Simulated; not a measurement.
# Al2Se2O4Cl6, a composed functional: a self-consistent calculation at fixed positions

Program: an electronic-structure code (development build), plane waves with its own PAW datasets. The cell is a known structure type with other elements put in, at an estimated volume. It was generated, and needn't be a real material.

## Input

Lengths are in Å, energies in eV and positions fractional. Keys for the starting density, mixing and convergence are left out.

```yaml
crystal:
  lattice:
    - [6.310447, 0.0, 0.0]
    - [-2.471639, 7.077287, 0.0]
    - [-2.279257, -1.414619, 7.50568]
  atoms:
    - { symbol: Al, position: [0.29391, 0.80173, 0.15625] }
    - { symbol: Al, position: [0.70609, 0.19827, 0.84375] }
    - { symbol: Se, position: [0.38633, 0.75372, 0.77283] }
    - { symbol: Se, position: [0.61367, 0.24628, 0.22717] }
    - { symbol: O, position: [0.382, 0.7677, 0.9637] }
    - { symbol: O, position: [0.618, 0.2323, 0.0363] }
    - { symbol: O, position: [0.5814, 0.9379, 0.7692] }
    - { symbol: O, position: [0.4186, 0.0621, 0.2308] }
    - { symbol: Cl, position: [0.46215, 0.67201, 0.35508] }
    - { symbol: Cl, position: [0.53785, 0.32799, 0.64492] }
    - { symbol: Cl, position: [0.91884, 0.71687, 0.08914] }
    - { symbol: Cl, position: [0.08116, 0.28313, 0.91086] }
    - { symbol: Cl, position: [0.07711, 0.79712, 0.63785] }
    - { symbol: Cl, position: [0.92289, 0.20288, 0.36215] }
kpoints:
  mp_grid: { grid: [3, 3, 3], shift: [0.0, 0.0, 0.0] }
magnetization:
  spin_polarized: false
scf:
  occupations: { method: fermi_dirac }
  lower_state_search: "off"
hamiltonian:
  pseudopotentials: { kind: paw }
  xc: { exchange: { slater: 0.54, b88: 0.46 }, correlation: pbe }
basis:
  ecutwfc: 420
```

## Result

- Free energy: -20397.7359 eV per cell, -1456.9811 eV per atom (its zero depends on the PAW datasets)
- Energy extrapolated to zero smearing: -20397.7359 eV per cell
- Valence electrons: 104
- k-points at the start of the run: 14
- Spin: not polarised

Electrons near each atom are the smooth valence density's integral over a sphere (radii in Å: Al 1.40, Se 1.40, O 0.95, Cl 1.28). The spheres may overlap, only waves up to 11 Å⁻¹ are summed, and the values aren't ionic charges.

| Atom | Electrons |
|---|---|
| Al 1 | 3.26 |
| Al 2 | 3.26 |
| Se 3 | 17.86 |
| Se 4 | 17.86 |
| O 5 | 6.06 |
| O 6 | 6.06 |
| O 7 | 6.04 |
| O 8 | 6.04 |
| Cl 9 | 6.24 |
| Cl 10 | 6.24 |
| Cl 11 | 6.24 |
| Cl 12 | 6.24 |
| Cl 13 | 6.29 |
| Cl 14 | 6.29 |

Long-wave Fourier components of the smooth valence density, as its integral over the cell times exp(-iG·r), in electrons:

| h k l | d, Å | Re | Im |
|---|---|---|---|
| 0 0 1 | 7.506 | 13.9 | 0.00 |
| 0 1 0 | 6.955 | 8.92 | 0.00 |
| 0 1 -1 | 5.650 | 27.8 | 0.00 |
| 1 0 0 | 5.625 | -30.5 | 0.00 |
| 1 -1 0 | 5.462 | -32.7 | 0.00 |
| 1 0 -1 | 5.443 | -19.9 | 0.00 |
| 1 -1 -1 | 4.836 | 8.32 | 0.00 |
| 0 1 1 | 4.687 | -22.7 | 0.00 |
| 1 -1 1 | 4.090 | -27.7 | 0.00 |
| 1 0 1 | 3.924 | 11.1 | 0.00 |
| 1 1 -1 | 3.890 | -17.0 | 0.00 |
| 0 0 2 | 3.753 | -24.3 | 0.00 |
| 1 1 0 | 3.752 | 19.1 | 0.00 |
| 1 0 -2 | 3.742 | 17.2 | 0.00 |

This state isn't known to be the ground state.
